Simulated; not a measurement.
# Zn4Se4, PBE: a self-consistent calculation at fixed positions

Program: an electronic-structure code (development build), plane waves with its own PAW datasets. The cell is strained, with displaced atoms. It was generated, and needn't be a real material.

## Input

Lengths are in Å, energies in eV and positions fractional. Keys for the starting density, mixing and convergence are left out.

```yaml
crystal:
  lattice:
    - [-2.737573, -0.032181, 2.85364]
    - [2.822863, -5.63893, 3.003293]
    - [2.817155, 5.56886, 2.86886]
  atoms:
    - { symbol: Zn, position: [0.974665, 0.992797, 0.03282] }
    - { symbol: Zn, position: [0.964296, 0.50053, 0.497267] }
    - { symbol: Zn, position: [0.478314, 0.976777, 0.498451] }
    - { symbol: Zn, position: [0.54128, 0.491624, 0.989789] }
    - { symbol: Se, position: [0.031945, 0.121798, 0.383333] }
    - { symbol: Se, position: [0.966519, 0.647661, 0.888193] }
    - { symbol: Se, position: [0.477933, 0.11721, 0.875356] }
    - { symbol: Se, position: [0.489366, 0.65751, 0.380525] }
kpoints:
  mp_grid: { grid: [5, 3, 3], shift: [0.0, 0.0, 0.5] }
magnetization:
  spin_polarized: false
scf:
  occupations: { method: fermi_dirac }
  lower_state_search: "off"
hamiltonian:
  pseudopotentials: { kind: paw }
  xc: pbe
basis:
  ecutwfc: 420
```

## Result

- Free energy: -35156.8284 eV per cell, -4394.6035 eV per atom (its zero depends on the PAW datasets)
- Energy extrapolated to zero smearing: -35156.8284 eV per cell
- Valence electrons: 112
- k-points at the start of the run: 23
- Spin: not polarised

Electrons near each atom are the smooth valence density's integral over a sphere (radii in Å: Zn 1.40, Se 1.40). The spheres may overlap, only waves up to 11 Å⁻¹ are summed, and the values aren't ionic charges.

| Atom | Electrons |
|---|---|
| Zn 1 | 11.47 |
| Zn 2 | 11.21 |
| Zn 3 | 11.70 |
| Zn 4 | 11.30 |
| Se 5 | 15.24 |
| Se 6 | 15.21 |
| Se 7 | 15.11 |
| Se 8 | 15.33 |

Long-wave Fourier components of the smooth valence density, as its integral over the cell times exp(-iG·r), in electrons:

| h k l | d, Å | Re | Im |
|---|---|---|---|
| 0 1 0 | 6.636 | 4.50 | 5.52 |
| 0 0 1 | 6.530 | -0.25 | -1.79 |
| 0 1 -1 | 5.603 | -2.09 | 1.24 |
| 0 1 1 | 4.067 | 0.01 | -3.20 |
| 1 0 0 | 3.951 | -0.34 | 2.31 |
| 1 1 0 | 3.460 | -4.68 | -9.24 |
| 0 2 -1 | 3.416 | 1.01 | -1.13 |
| 1 0 1 | 3.416 | -1.68 | 3.03 |
| 0 1 -2 | 3.373 | 1.41 | 3.70 |
| 1 0 -1 | 3.346 | 3.11 | 8.77 |
| 1 -1 0 | 3.333 | 3.01 | -6.73 |
| 0 2 0 | 3.318 | 28.6 | -40.8 |
| 0 0 2 | 3.265 | 38.2 | 43.8 |
| 1 1 -1 | 3.253 | 32.2 | 50.7 |

This state isn't known to be the ground state.
